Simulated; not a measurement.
# Si2Se4, r2SCAN: a self-consistent calculation at fixed positions

Program: an electronic-structure code (development build), plane waves with its own PAW datasets. The cell is a known structure type with other elements put in, at an estimated volume. It was generated, and needn't be a real material.

## Input

Lengths are in Å, energies in eV and positions fractional. Keys for the starting density, mixing and convergence are left out.

```yaml
crystal:
  lattice:
    - [3.516468, 3.070378, 0.0]
    - [3.516468, -3.070378, 0.0]
    - [0.0, 0.0, -9.860191]
  atoms:
    - { symbol: Si, position: [0.0, 0.0, 0.5] }
    - { symbol: Si, position: [0.5, 0.5, 0.0] }
    - { symbol: Se, position: [0.2, 0.8, 0.8719] }
    - { symbol: Se, position: [0.3, 0.7, 0.3719] }
    - { symbol: Se, position: [0.8, 0.2, 0.1281] }
    - { symbol: Se, position: [0.7, 0.3, 0.6281] }
kpoints:
  mp_grid: { grid: [4, 4, 2], shift: [0.0, 0.0, 0.5] }
magnetization:
  spin_polarized: false
scf:
  occupations: { method: fermi_dirac, width: 0.0248 }
  lower_state_search: "off"
hamiltonian:
  pseudopotentials: { kind: paw }
  xc: r2scan
basis:
  ecutwfc: 500
```

## Result

- Free energy: -23188.3202 eV per cell, -3864.7200 eV per atom (its zero depends on the PAW datasets)
- Energy extrapolated to zero smearing: -23188.3202 eV per cell
- Valence electrons: 72
- k-points at the start of the run: 7
- Spin: not polarised

Electrons near each atom are the smooth valence density's integral over a sphere (radii in Å: Si 1.40, Se 1.40). The spheres may overlap, only waves up to 11 Å⁻¹ are summed, and the values aren't ionic charges.

| Atom | Electrons |
|---|---|
| Si 1 | 3.07 |
| Si 2 | 3.07 |
| Se 3 | 14.88 |
| Se 4 | 14.88 |
| Se 5 | 14.88 |
| Se 6 | 14.88 |

Long-wave Fourier components of the smooth valence density, as the integral over the cell of the density times exp(-iG·r), in electrons:

| h k l | d, Å | Re | Im |
|---|---|---|---|
| 0 0 2 | 4.930 | 2.51 | 0.00 |
| 0 1 1 | 4.188 | 7.35 | 0.00 |
| 0 1 -1 | 4.188 | 7.35 | 0.00 |
| 1 0 1 | 4.188 | 7.35 | 0.00 |
| 1 0 -1 | 4.188 | 7.35 | 0.00 |
| 1 1 0 | 3.517 | 50.1 | 0.00 |
| 0 1 2 | 3.373 | -44.4 | 0.00 |
| 0 1 -2 | 3.373 | 44.4 | 0.00 |
| 1 0 2 | 3.373 | 44.4 | 0.00 |
| 1 0 -2 | 3.373 | -44.4 | 0.00 |
| 1 -1 0 | 3.070 | -34.3 | 0.00 |
| 1 -1 1 | 2.932 | 17.6 | 0.00 |
| 1 -1 -1 | 2.932 | -17.6 | 0.00 |
| 1 1 2 | 2.863 | 0.26 | 0.00 |

This state isn't known to be the ground state.
